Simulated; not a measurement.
# Sb2Rh2Y, a composed functional: a self-consistent calculation at fixed positions

Program: an electronic-structure code (development build), plane waves with its own PAW datasets. The cell is a known structure type with other elements put in, at an estimated volume. It was generated, and needn't be a real material.

## Input

Lengths are in Å, energies in eV and positions fractional. Keys for the starting density, mixing and convergence are left out.

```yaml
crystal:
  lattice:
    - [0.0, 4.19372971, 0.0]
    - [4.19372971, 0.0, 0.0]
    - [2.09686436, 2.09686436, -5.07072894]
  atoms:
    - { symbol: Sb, position: [0.375, 0.375, 0.25], spin: 0.0 }
    - { symbol: Sb, position: [0.625, 0.625, 0.75], spin: 0.0 }
    - { symbol: Rh, position: [0.75, 0.25, 0.5], spin: 1.0 }
    - { symbol: Rh, position: [0.25, 0.75, 0.5], spin: 1.0 }
    - { symbol: "Y", position: [0.0, 0.0, 0.0], spin: 0.0 }
kpoints:
  mp_grid: { grid: [5, 5, 4], shift: [0, 0, 0] }
magnetization:
  spin_polarized: true
scf:
  occupations: { method: fermi_dirac, width: 0.012 }
hamiltonian:
  pseudopotentials: { kind: paw }
  xc:
    exchange: pbe
    correlation: pbe
    exx: [{ coeff: 0.328, omega: 0.77 }, { coeff: 0.13 }]
basis:
  ecutwfc: 420
```

## Result

- Free energy: -29643.8543 eV per cell, -5928.7709 eV per atom (its zero depends on the PAW datasets)
- Energy extrapolated to zero smearing: -29643.8543 eV per cell
- Valence electrons: 75
- k-points at the start of the run: 33
- Spin: collinear
- Total spin moment of the cell: about 0.6 μB

Electrons near each atom are the smooth valence density's integral over a sphere (radii in Å: Sb 1.40, Rh 1.40, Y 1.40). The spheres may overlap, only waves up to 11 Å⁻¹ are summed, and the values aren't ionic charges. The spin moments are the program's own, from other spheres that don't overlap.

| Atom | Electrons | Spin moment, μB |
|---|---|---|
| Sb 1 | 13.79 | 0.01 |
| Sb 2 | 13.79 | 0.01 |
| Rh 3 | 16.87 | 0.27 |
| Rh 4 | 16.87 | 0.27 |
| Y 5 | 8.87 | 0.03 |

Long-wave Fourier components of the smooth valence density, as its integral over the cell times exp(-iG·r), in electrons:

| h k l | d, Å | Re | Im |
|---|---|---|---|
| 0 0 1 | 5.071 | -20.7 | 0.00 |
| 0 1 1 | 3.875 | -8.32 | 0.00 |
| 1 0 1 | 3.875 | -8.32 | 0.00 |
| 0 1 0 | 3.875 | -8.32 | 0.00 |
| 1 0 0 | 3.875 | -8.32 | 0.00 |
| 1 1 1 | 2.965 | 1.25 | 0.00 |
| 1 -1 0 | 2.965 | 1.25 | 0.00 |
| 0 1 2 | 2.632 | 15.5 | 0.00 |
| 0 1 -1 | 2.632 | 15.5 | 0.00 |
| 1 0 2 | 2.632 | 15.5 | 0.00 |
| 1 0 -1 | 2.632 | 15.5 | 0.00 |
| 1 1 2 | 2.560 | 22.8 | 0.00 |
| 1 -1 1 | 2.560 | 22.8 | 0.00 |
| 1 -1 -1 | 2.560 | 22.8 | 0.00 |

This state isn't known to be the ground state.
